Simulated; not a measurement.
# Zr2Mo4, r2SCAN: a self-consistent calculation at fixed positions

Program: an electronic-structure code (development build), plane waves with its own PAW datasets. The cell matches entry 1522745 of the Crystallography Open Database, at 1.009 times its volume per atom.

## Input

Lengths are in Å, energies in eV and positions fractional. Keys for the starting density, mixing and convergence are left out.

```yaml
crystal:
  lattice:
    - [0.0, 3.805556, 3.805556]
    - [3.805556, 0.0, 3.805556]
    - [3.805556, 3.805556, 0.0]
  atoms:
    - { symbol: Zr, position: [0.0, 0.0, 0.0] }
    - { symbol: Zr, position: [0.25, 0.25, 0.25] }
    - { symbol: Mo, position: [0.625, 0.625, 0.625] }
    - { symbol: Mo, position: [0.125, 0.625, 0.625] }
    - { symbol: Mo, position: [0.625, 0.625, 0.125] }
    - { symbol: Mo, position: [0.625, 0.125, 0.625] }
kpoints:
  mp_grid: { grid: [4, 4, 4], shift: [0.0, 0.0, 0.0] }
magnetization:
  spin_polarized: false
scf:
  occupations: { method: fermi_dirac }
  lower_state_search: "off"
hamiltonian:
  pseudopotentials: { kind: paw }
  xc: r2scan
basis:
  ecutwfc: 500
```

## Result

- Free energy: -28261.3777 eV per cell, -4710.2296 eV per atom (its zero depends on the PAW datasets)
- Energy extrapolated to zero smearing: -28261.3445 eV per cell
- Valence electrons: 80
- k-points at the start of the run: 8
- Spin: not polarised

Electrons near each atom are the smooth valence density's integral over a sphere (radii in Å: Zr 1.40, Mo 1.40). The spheres may overlap, only waves up to 11 Å⁻¹ are summed, and the values aren't ionic charges.

| Atom | Electrons |
|---|---|
| Zr 1 | 9.94 |
| Zr 2 | 9.94 |
| Mo 3 | 12.83 |
| Mo 4 | 12.83 |
| Mo 5 | 12.83 |
| Mo 6 | 12.83 |

Long-wave Fourier components of the smooth valence density, as its integral over the cell times exp(-iG·r), in electrons:

| h k l | d, Å | Re | Im |
|---|---|---|---|
| 0 1 0 | 4.394 | -6.40 | 6.40 |
| 1 0 0 | 4.394 | -6.40 | 6.40 |
| 1 1 1 | 4.394 | -6.40 | -6.40 |
| 0 0 1 | 4.394 | -6.40 | 6.40 |
| 1 2 1 | 2.691 | 10.2 | 0.00 |
| 1 -1 0 | 2.691 | 10.2 | 0.00 |
| 2 1 1 | 2.691 | 10.2 | 0.00 |
| 0 1 -1 | 2.691 | 10.2 | 0.00 |
| 1 0 -1 | 2.691 | 10.2 | 0.00 |
| 1 1 2 | 2.691 | 10.2 | 0.00 |
| 0 2 1 | 2.295 | 11.7 | 11.7 |
| 1 2 0 | 2.295 | 11.7 | 11.7 |
| 1 -1 1 | 2.295 | 11.7 | -11.7 |
| 1 -1 -1 | 2.295 | 11.7 | 11.7 |

This state isn't known to be the ground state.
